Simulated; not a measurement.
# DyCl2, LDA +U with spin-orbit coupling: a self-consistent calculation at fixed positions

Program: an electronic-structure code (development build), plane waves with its own PAW datasets. The cell is a known structure type with other elements put in, at an estimated volume. It was generated, and needn't be a real material.

## Input

Lengths are in Å, energies in eV and positions fractional. Keys for the starting density, mixing and convergence are left out.

```yaml
crystal:
  lattice:
    - [0.0, 3.31413897, 3.31413897]
    - [3.31413897, 0.0, 3.31413897]
    - [3.31413897, 3.31413897, 0.0]
  atoms:
    - { symbol: Dy, position: [0.0, 0.0, 0.0] }
    - { symbol: Cl, position: [0.25, 0.25, 0.25] }
    - { symbol: Cl, position: [0.75, 0.75, 0.75] }
kpoints:
  mp_grid: { grid: [5, 5, 5], shift: [0.0, 0.0, 0.0] }
magnetization:
  noncollinear: true
  spin_orbit: true
scf:
  occupations: { method: fermi_dirac }
hamiltonian:
  pseudopotentials: { kind: paw_fr }
  xc: lda
  hubbard:
    projectors: all-electron-ortho-atomic
    sites: [{ species: Dy, l: f, u_eff: 7.15 }]
basis:
  ecutwfc: 420
```

## Result

- Free energy: -12494.1268 eV per cell, -4164.7089 eV per atom (its zero depends on the PAW datasets)
- Energy extrapolated to zero smearing: -12494.1268 eV per cell
- Valence electrons: 34
- k-points at the start of the run: 10
- Spin: spinor wavefunctions, with every site's spin moment under 0.01 μB

Electrons near each atom are the smooth valence density's integral over a sphere (radii in Å: Dy 1.40, Cl 1.28). The spheres may overlap, only waves up to 11 Å⁻¹ are summed, and the values aren't ionic charges.

| Atom | Electrons |
|---|---|
| Dy 1 | 17.94 |
| Cl 2 | 6.26 |
| Cl 3 | 6.26 |

Eigenvalues of the Hubbard occupation matrices (spin and orbital together):

- Dy 1 4f: 0.00 0.00 0.00 0.00 1.00 1.00 1.00 1.00 1.00 1.00 1.00 1.00 1.00 1.00

Long-wave Fourier components of the smooth valence density, as the integral over the cell of the density times exp(-iG·r), in electrons:

| h k l | d, Å | Re | Im |
|---|---|---|---|
| 0 0 1 | 3.827 | 14.8 | 0.00 |
| 0 1 0 | 3.827 | 14.8 | 0.00 |
| 1 0 0 | 3.827 | 14.8 | 0.00 |
| 1 1 1 | 3.827 | 14.8 | 0.00 |
| 0 1 1 | 3.314 | 5.61 | 0.00 |
| 1 0 1 | 3.314 | 5.61 | 0.00 |
| 1 1 0 | 3.314 | 5.61 | 0.00 |
| 0 1 -1 | 2.344 | 14.9 | 0.00 |
| 1 0 -1 | 2.344 | 14.9 | 0.00 |
| 1 1 2 | 2.344 | 14.9 | 0.00 |
| 1 2 1 | 2.344 | 14.9 | 0.00 |
| 1 -1 0 | 2.344 | 14.9 | 0.00 |
| 2 1 1 | 2.344 | 14.9 | 0.00 |
| 0 1 2 | 1.998 | 8.79 | 0.00 |

A later search on this cell and these settings reached a state 743 meV per atom lower, so the state above isn't the ground state. An open f shell has many self-consistent states, and a run often ends in a higher one.
